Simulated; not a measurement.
# Ru2BrSi2, a composed functional: a self-consistent calculation at fixed positions

Program: an electronic-structure code (development build), plane waves with its own PAW datasets. The cell is a known structure type with other elements put in, at an estimated volume. It was generated, and needn't be a real material.

## Input

Lengths are in Å, energies in eV and positions fractional. Keys for the starting density, mixing and convergence are left out.

```yaml
crystal:
  lattice:
    - [0.0, 4.166926, 0.0]
    - [4.166926, 0.0, 0.0]
    - [2.083463, 2.083463, -4.804886]
  atoms:
    - { symbol: Ru, position: [0.75, 0.25, 0.5] }
    - { symbol: Ru, position: [0.25, 0.75, 0.5] }
    - { symbol: Br, position: [0.0, 0.0, 0.0] }
    - { symbol: Si, position: [0.371, 0.371, 0.258] }
    - { symbol: Si, position: [0.629, 0.629, 0.742] }
kpoints:
  mp_grid: { grid: [5, 5, 4], shift: [0.5, 0.5, 0.0] }
magnetization:
  spin_polarized: false
scf:
  occupations: { method: gaussian, width: 0.1384 }
  lower_state_search: "off"
hamiltonian:
  pseudopotentials: { kind: paw }
  xc: { exchange: { rpw86: 0.33, rpbe: 0.67 }, correlation: pbe }
basis:
  ecutwfc: 420
```

## Result

- Free energy: -15877.1013 eV per cell, -3175.4203 eV per atom (its zero depends on the PAW datasets)
- Energy extrapolated to zero smearing: -15877.0793 eV per cell
- Valence electrons: 47
- k-points at the start of the run: 33
- Spin: not polarised

Electrons near each atom are the smooth valence density's integral over a sphere (radii in Å: Ru 1.40, Br 1.40, Si 1.40). The spheres may overlap, only waves up to 11 Å⁻¹ are summed, and the values aren't ionic charges.

| Atom | Electrons |
|---|---|
| Ru 1 | 15.35 |
| Ru 2 | 15.35 |
| Br 3 | 5.94 |
| Si 4 | 3.84 |
| Si 5 | 3.84 |

Long-wave Fourier components of the smooth valence density, as its integral over the cell times exp(-iG·r), in electrons:

| h k l | d, Å | Re | Im |
|---|---|---|---|
| 0 0 1 | 4.805 | -21.3 | 0.00 |
| 0 1 0 | 3.823 | 1.45 | 0.00 |
| 0 1 1 | 3.823 | 1.45 | 0.00 |
| 1 0 0 | 3.823 | 1.45 | 0.00 |
| 1 0 1 | 3.823 | 1.45 | 0.00 |
| 1 1 1 | 2.946 | -14.3 | 0.00 |
| 1 -1 0 | 2.946 | -14.3 | 0.00 |
| 0 1 2 | 2.540 | 2.93 | 0.00 |
| 0 1 -1 | 2.540 | 2.93 | 0.00 |
| 1 0 2 | 2.540 | 2.93 | 0.00 |
| 1 0 -1 | 2.540 | 2.93 | 0.00 |
| 1 1 0 | 2.512 | 17.8 | 0.00 |
| 1 1 2 | 2.512 | 17.8 | 0.00 |
| 1 -1 1 | 2.512 | 17.8 | 0.00 |

This state isn't known to be the ground state.
